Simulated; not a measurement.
# Ge2Lu2Ir2, a composed functional: a self-consistent calculation at fixed positions

Program: an electronic-structure code (development build), plane waves with its own PAW datasets. The cell is a known structure type with other elements put in, then strained and with its atoms displaced. It was generated, and needn't be a real material.

## Input

Lengths are in Å, energies in eV and positions fractional. Keys for the starting density, mixing and convergence are left out.

```yaml
crystal:
  lattice:
    - [4.276266, 0.0447, -0.015122]
    - [-2.099422, 3.583789, -0.001387]
    - [-0.024574, -0.01679, 6.991286]
  atoms:
    - { symbol: Ge, position: [0.34391, 0.671017, 0.290006] }
    - { symbol: Ge, position: [0.651713, 0.323145, 0.790441] }
    - { symbol: Lu, position: [0.994945, 0.007722, 0.00069] }
    - { symbol: Lu, position: [0.992675, 0.002376, 0.496827] }
    - { symbol: Ir, position: [0.319769, 0.63849, 0.702312] }
    - { symbol: Ir, position: [0.647437, 0.32122, 0.19831] }
kpoints:
  mp_grid: { grid: [3, 3, 2], shift: [0, 0, 0] }
magnetization:
  spin_polarized: false
scf:
  occupations: { method: fermi_dirac }
hamiltonian:
  pseudopotentials: { kind: paw }
  xc:
    exchange: hjs_pbesol
    correlation: pbesol
    exx: { coeff: 0.233, omega: 0.263 }
basis:
  ecutwfc: 420
```

## Result

The hybrid ran on the mesh above. Its free energy and density were then corrected to a 5×5×3 mesh, by adding the change that a PBEsol run showed between the two meshes.

- Free energy: -61482.8015 eV per cell, -10247.1336 eV per atom (its zero depends on the PAW datasets)
- Valence electrons: 112
- k-points at the start of the run: 10
- Spin: not polarised

Electrons near each atom are the smooth valence density's integral over a sphere (radii in Å: Ge 1.40, Lu 1.40, Ir 1.40). The spheres may overlap, only waves up to 11 Å⁻¹ are summed, and the values aren't ionic charges.

| Atom | Electrons |
|---|---|
| Ge 1 | 13.38 |
| Ge 2 | 13.36 |
| Lu 3 | 23.06 |
| Lu 4 | 23.04 |
| Ir 5 | 16.22 |
| Ir 6 | 16.23 |

Long-wave Fourier components of the smooth valence density, as its integral over the cell times exp(-iG·r), in electrons:

| h k l | d, Å | Re | Im |
|---|---|---|---|
| 0 0 1 | 6.991 | 0.41 | -0.45 |
| 1 0 0 | 3.712 | 13.8 | 0.05 |
| 1 -1 0 | 3.644 | 17.6 | 2.99 |
| 0 1 0 | 3.606 | 15.4 | -3.01 |
| 0 0 2 | 3.495 | 0.40 | -2.72 |
| 1 0 -1 | 3.290 | -2.27 | 8.50 |
| 1 0 1 | 3.267 | 0.65 | 10.7 |
| 1 -1 -1 | 3.236 | 0.79 | -9.95 |
| 1 -1 1 | 3.227 | -1.40 | -10.1 |
| 0 1 -1 | 3.211 | 0.27 | -8.22 |
| 0 1 1 | 3.198 | 1.02 | -12.9 |
| 1 0 -2 | 2.556 | 46.8 | 1.57 |
| 1 0 2 | 2.534 | 45.9 | 2.91 |
| 1 -1 -2 | 2.527 | 43.8 | 1.03 |

This state isn't known to be the ground state.
